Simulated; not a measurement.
# Ni2O2Nb2, LDA: a self-consistent calculation at fixed positions

Program: an electronic-structure code (development build), plane waves with its own PAW datasets. The cell is a known structure type with other elements put in, at an estimated volume. It was generated, and needn't be a real material.

## Input

Lengths are in Å, energies in eV and positions fractional. Keys for the starting density, mixing and convergence are left out.

```yaml
crystal:
  lattice:
    - [3.321781, 0.0, 0.0]
    - [1.66089, -6.835672, 0.0]
    - [0.0, 0.0, -3.166263]
  atoms:
    - { symbol: Ni, position: [0.293, 0.414, 0.75] }
    - { symbol: Ni, position: [0.707, 0.586, 0.25] }
    - { symbol: O, position: [0.46, 0.08, 0.75] }
    - { symbol: O, position: [0.54, 0.92, 0.25] }
    - { symbol: Nb, position: [0.099, 0.802, 0.75] }
    - { symbol: Nb, position: [0.901, 0.198, 0.25] }
kpoints:
  mp_grid: { grid: [6, 3, 6], shift: [0.5, 0.0, 0.5] }
magnetization:
  spin_polarized: false
scf:
  occupations: { method: gaussian, width: 0.0142 }
  lower_state_search: "off"
hamiltonian:
  pseudopotentials: { kind: paw }
  xc: lda
basis:
  ecutwfc: 420
```

## Result

- Free energy: -21539.1574 eV per cell, -3589.8596 eV per atom (its zero depends on the PAW datasets)
- Energy extrapolated to zero smearing: -21539.1572 eV per cell
- Valence electrons: 74
- k-points at the start of the run: 27
- Spin: not polarised

Electrons near each atom are the smooth valence density's integral over a sphere (radii in Å: Ni 1.38, O 0.95, Nb 1.40). The spheres may overlap, only waves up to 11 Å⁻¹ are summed, and the values aren't ionic charges.

| Atom | Electrons |
|---|---|
| Ni 1 | 17.80 |
| Ni 2 | 17.80 |
| O 3 | 5.57 |
| O 4 | 5.57 |
| Nb 5 | 11.24 |
| Nb 6 | 11.24 |

Long-wave Fourier components of the smooth valence density, as its integral over the cell times exp(-iG·r), in electrons:

| h k l | d, Å | Re | Im |
|---|---|---|---|
| 0 1 0 | 6.836 | -12.1 | 0.00 |
| 0 2 0 | 3.418 | 6.45 | 0.00 |
| 1 0 0 | 3.228 | -4.49 | 0.00 |
| 1 1 0 | 3.228 | -4.49 | 0.00 |
| 0 1 1 | 2.873 | 5.68 | 0.00 |
| 0 1 -1 | 2.873 | -5.68 | 0.00 |
| 1 2 0 | 2.684 | 9.17 | 0.00 |
| 1 -1 0 | 2.684 | 9.17 | 0.00 |
| 0 2 1 | 2.323 | -20.5 | 0.00 |
| 0 2 -1 | 2.323 | 20.5 | 0.00 |
| 0 3 0 | 2.279 | -6.02 | 0.00 |
| 1 0 1 | 2.260 | 29.1 | 0.00 |
| 1 0 -1 | 2.260 | -29.1 | 0.00 |
| 1 1 1 | 2.260 | -29.1 | 0.00 |

This state isn't known to be the ground state.
